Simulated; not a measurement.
# NaNbO3, a composed functional: a self-consistent calculation at fixed positions

Program: an electronic-structure code (development build), plane waves with its own PAW datasets. The cell is strained, with displaced atoms. It was generated, and needn't be a real material.

## Input

Lengths are in Å, energies in eV and positions fractional. Keys for the starting density, mixing and convergence are left out.

```yaml
crystal:
  lattice:
    - [3.839593, 0.001605, 0.000489]
    - [0.001605, 3.840432, -0.002557]
    - [0.000489, -0.002557, 3.837115]
  atoms:
    - { symbol: Na, position: [0.973763, 0.995168, 0.006557] }
    - { symbol: Nb, position: [0.487167, 0.500022, 0.488073], spin: 1.0 }
    - { symbol: O, position: [0.52112, 0.467515, 0.009982] }
    - { symbol: O, position: [0.978813, 0.496037, 0.495032] }
    - { symbol: O, position: [0.50958, 0.992403, 0.508465] }
kpoints:
  mp_grid: { grid: [3, 3, 3], shift: [0, 0, 0] }
magnetization:
  spin_polarized: true
scf:
  occupations: { method: fermi_dirac }
hamiltonian:
  pseudopotentials: { kind: paw }
  xc: { preset: r2scan0, exx: 0.108 }
basis:
  ecutwfc: 500
```

## Result

The hybrid ran on the mesh above. Its free energy and density were then corrected to a 5×5×5 mesh, by adding the change that an r2SCAN run showed between the two meshes.

- Free energy: -7762.2741 eV per cell, -1552.4548 eV per atom (its zero depends on the PAW datasets)
- Valence electrons: 40
- k-points at the start of the run: 14
- Spin: collinear, with every site's spin moment under 0.01 μB

Electrons near each atom are the smooth valence density's integral over a sphere (radii in Å: Na 1.40, Nb 1.40, O 0.95). The spheres may overlap, only waves up to 11 Å⁻¹ are summed, and the values aren't ionic charges.

| Atom | Electrons |
|---|---|
| Na 1 | 8.27 |
| Nb 2 | 12.56 |
| O 3 | 5.89 |
| O 4 | 5.89 |
| O 5 | 5.89 |

Long-wave Fourier components of the smooth valence density, as the integral over the cell of the density times exp(-iG·r), in electrons:

| h k l | d, Å | Re | Im |
|---|---|---|---|
| 0 1 0 | 3.840 | -5.98 | -0.70 |
| 1 0 0 | 3.840 | -6.14 | 2.23 |
| 0 0 1 | 3.837 | -6.07 | -1.14 |
| 1 1 0 | 2.716 | 7.88 | 1.39 |
| 0 1 -1 | 2.716 | 8.13 | -1.61 |
| 1 0 1 | 2.715 | 7.97 | 1.38 |
| 1 -1 0 | 2.714 | 7.71 | -0.05 |
| 1 0 -1 | 2.714 | 7.87 | 1.16 |
| 0 1 1 | 2.713 | 8.00 | 0.04 |
| 1 1 -1 | 2.218 | 11.6 | 2.40 |
| 1 -1 1 | 2.217 | 11.5 | -1.61 |
| 1 1 1 | 2.216 | 11.7 | 0.65 |
| 1 -1 -1 | 2.215 | 11.5 | 0.13 |
| 0 2 0 | 1.920 | 17.1 | 1.90 |

This state isn't known to be the ground state.
